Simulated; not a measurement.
# Ge2Rh2Yb, a composed functional: a self-consistent calculation at fixed positions

Program: an electronic-structure code (development build), plane waves with its own PAW datasets. The cell is a known structure type with other elements put in, at an estimated volume. It was generated, and needn't be a real material.

## Input

Lengths are in Å, energies in eV and positions fractional. Keys for the starting density, mixing and convergence are left out.

```yaml
crystal:
  lattice:
    - [0.0, 4.09362858, 0.0]
    - [4.09362858, 0.0, 0.0]
    - [2.04681429, 2.04681429, -5.10958017]
  atoms:
    - { symbol: Ge, position: [0.38, 0.38, 0.24], spin: 0.0 }
    - { symbol: Ge, position: [0.62, 0.62, 0.76], spin: 0.0 }
    - { symbol: Rh, position: [0.75, 0.25, 0.5], spin: 1.0 }
    - { symbol: Rh, position: [0.25, 0.75, 0.5], spin: 1.0 }
    - { symbol: Yb, position: [0.0, 0.0, 0.0], spin: 1.0 }
kpoints:
  mp_grid: { grid: [3, 3, 2], shift: [0, 0, 0] }
magnetization:
  spin_polarized: true
scf:
  occupations: { method: fermi_dirac }
hamiltonian:
  pseudopotentials: { kind: paw }
  xc:
    exchange: hjs_pbesol
    correlation: pbesol
    exx: { coeff: 0.285, omega: 0.267 }
basis:
  ecutwfc: 420
```

## Result

The hybrid ran on the mesh above. Its free energy and density were then corrected to a 5×5×4 mesh, by adding the change that a PBEsol run showed between the two meshes.

- Free energy: -34972.5923 eV per cell, -6994.5185 eV per atom (its zero depends on the PAW datasets)
- Valence electrons: 86
- k-points at the start of the run: 8
- Spin: collinear, with every site's spin moment under 0.01 μB

Electrons near each atom are the smooth valence density's integral over a sphere (radii in Å: Ge 1.40, Rh 1.40, Yb 1.40). The spheres may overlap, only waves up to 11 Å⁻¹ are summed, and the values aren't ionic charges.

| Atom | Electrons |
|---|---|
| Ge 1 | 13.41 |
| Ge 2 | 13.41 |
| Rh 3 | 16.52 |
| Rh 4 | 16.52 |
| Yb 5 | 22.20 |

Long-wave Fourier components of the smooth valence density, as its integral over the cell times exp(-iG·r), in electrons:

| h k l | d, Å | Re | Im |
|---|---|---|---|
| 0 0 1 | 5.110 | -6.69 | 0.00 |
| 0 1 0 | 3.800 | 2.77 | 0.00 |
| 0 1 1 | 3.800 | 2.78 | 0.00 |
| 1 0 0 | 3.800 | 2.77 | 0.00 |
| 1 0 1 | 3.800 | 2.78 | 0.00 |
| 1 1 1 | 2.895 | 14.3 | 0.00 |
| 1 -1 0 | 2.895 | 14.3 | 0.00 |
| 0 1 2 | 2.618 | 26.5 | 0.00 |
| 0 1 -1 | 2.618 | 26.5 | 0.00 |
| 1 0 2 | 2.618 | 26.5 | 0.00 |
| 1 0 -1 | 2.618 | 26.5 | 0.00 |
| 0 0 2 | 2.555 | 15.7 | 0.00 |
| 1 1 0 | 2.519 | 33.8 | 0.00 |
| 1 1 2 | 2.519 | 33.9 | 0.00 |

This state isn't known to be the ground state.
